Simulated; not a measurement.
# Sr2F12Pb2, PBE: a self-consistent calculation at fixed positions

Program: an electronic-structure code (development build), plane waves with its own PAW datasets. The cell is a slab in vacuum. It was generated, and needn't be a real material.

## Input

Lengths are in Å, energies in eV and positions fractional. Keys for the starting density, mixing and convergence are left out.

```yaml
crystal:
  lattice:
    - [9.327212, 0.0, 0.0]
    - [0.091612, 5.339799, 0.0]
    - [0.0, 0.0, 19.80131221]
  atoms:
    - { symbol: Sr, position: [0.00785, 0.999527, 0.40197216] }
    - { symbol: Sr, position: [0.492411, 0.028395, 0.38954977] }
    - { symbol: F, position: [0.26026, 0.173756, 0.4447331] }
    - { symbol: F, position: [0.739983, 0.799504, 0.4302703] }
    - { symbol: F, position: [0.236494, 0.78188, 0.60241829] }
    - { symbol: F, position: [0.753291, 0.170743, 0.61045024] }
    - { symbol: F, position: [0.768584, 0.797511, 0.60295808] }
    - { symbol: F, position: [0.235454, 0.169489, 0.60718412] }
    - { symbol: F, position: [0.730896, 0.200497, 0.44105689] }
    - { symbol: F, position: [0.249458, 0.7799, 0.43082744] }
    - { symbol: F, position: [0.484114, 0.011072, 0.52866119] }
    - { symbol: F, position: [0.00336, 0.487134, 0.39284968] }
    - { symbol: F, position: [0.993544, 0.499823, 0.52051782] }
    - { symbol: F, position: [0.489249, 0.498073, 0.52195268] }
    - { symbol: Pb, position: [0.2487, 0.532065, 0.52636048] }
    - { symbol: Pb, position: [0.733693, 0.503623, 0.51468338] }
kpoints:
  mp_grid: { grid: [2, 4, 1], shift: [0.0, 0.0, 0.0] }
magnetization:
  spin_polarized: false
scf:
  occupations: { method: fermi_dirac }
hamiltonian:
  pseudopotentials: { kind: paw }
  xc: pbe
basis:
  ecutwfc: 420
efield:
  axis: 3
  dipole_correction: true
```

## Result

- Free energy: -40598.5551 eV per cell, -2537.4097 eV per atom (its zero depends on the PAW datasets)
- Energy extrapolated to zero smearing: -40598.4239 eV per cell
- Valence electrons: 132
- k-points at the start of the run: 6
- Spin: not polarised

Electrons near each atom are the smooth valence density's integral over a sphere (radii in Å: Sr 1.40, F 0.96, Pb 1.40). The spheres may overlap, only waves up to 11 Å⁻¹ are summed, and the values aren't ionic charges.

| Atom | Electrons |
|---|---|
| Sr 1 | 7.88 |
| Sr 2 | 7.90 |
| F 3 | 6.64 |
| F 4 | 6.66 |
| F 5 | 6.58 |
| F 6 | 6.41 |
| F 7 | 6.44 |
| F 8 | 6.44 |
| F 9 | 6.67 |
| F 10 | 6.66 |
| F 11 | 6.51 |
| F 12 | 6.64 |
| F 13 | 6.61 |
| F 14 | 6.64 |
| Pb 15 | 11.80 |
| Pb 16 | 11.74 |

Long-wave Fourier components of the smooth valence density, as the integral over the cell of the density times exp(-iG·r), in electrons:

| h k l | d, Å | Re | Im |
|---|---|---|---|
| 0 0 1 | 19.801 | -116 | -2.69 |
| 0 0 2 | 9.901 | 76.8 | 4.25 |
| 1 0 0 | 9.326 | -0.43 | -1.98 |
| 1 0 1 | 8.437 | 2.35 | -1.68 |
| 1 0 -1 | 8.437 | 1.37 | 5.28 |
| 1 0 2 | 6.788 | -6.74 | 4.80 |
| 1 0 -2 | 6.788 | -4.26 | -7.36 |
| 0 0 3 | 6.600 | -29.7 | -4.26 |
| 1 0 3 | 5.388 | 11.9 | -6.68 |
| 1 0 -3 | 5.388 | 7.43 | 7.61 |
| 0 1 0 | 5.340 | -2.72 | 1.82 |
| 0 1 1 | 5.156 | 5.87 | -6.46 |
| 0 1 -1 | 5.156 | 7.08 | 2.86 |
| 0 0 4 | 4.950 | -7.25 | 2.85 |

This state isn't known to be the ground state.
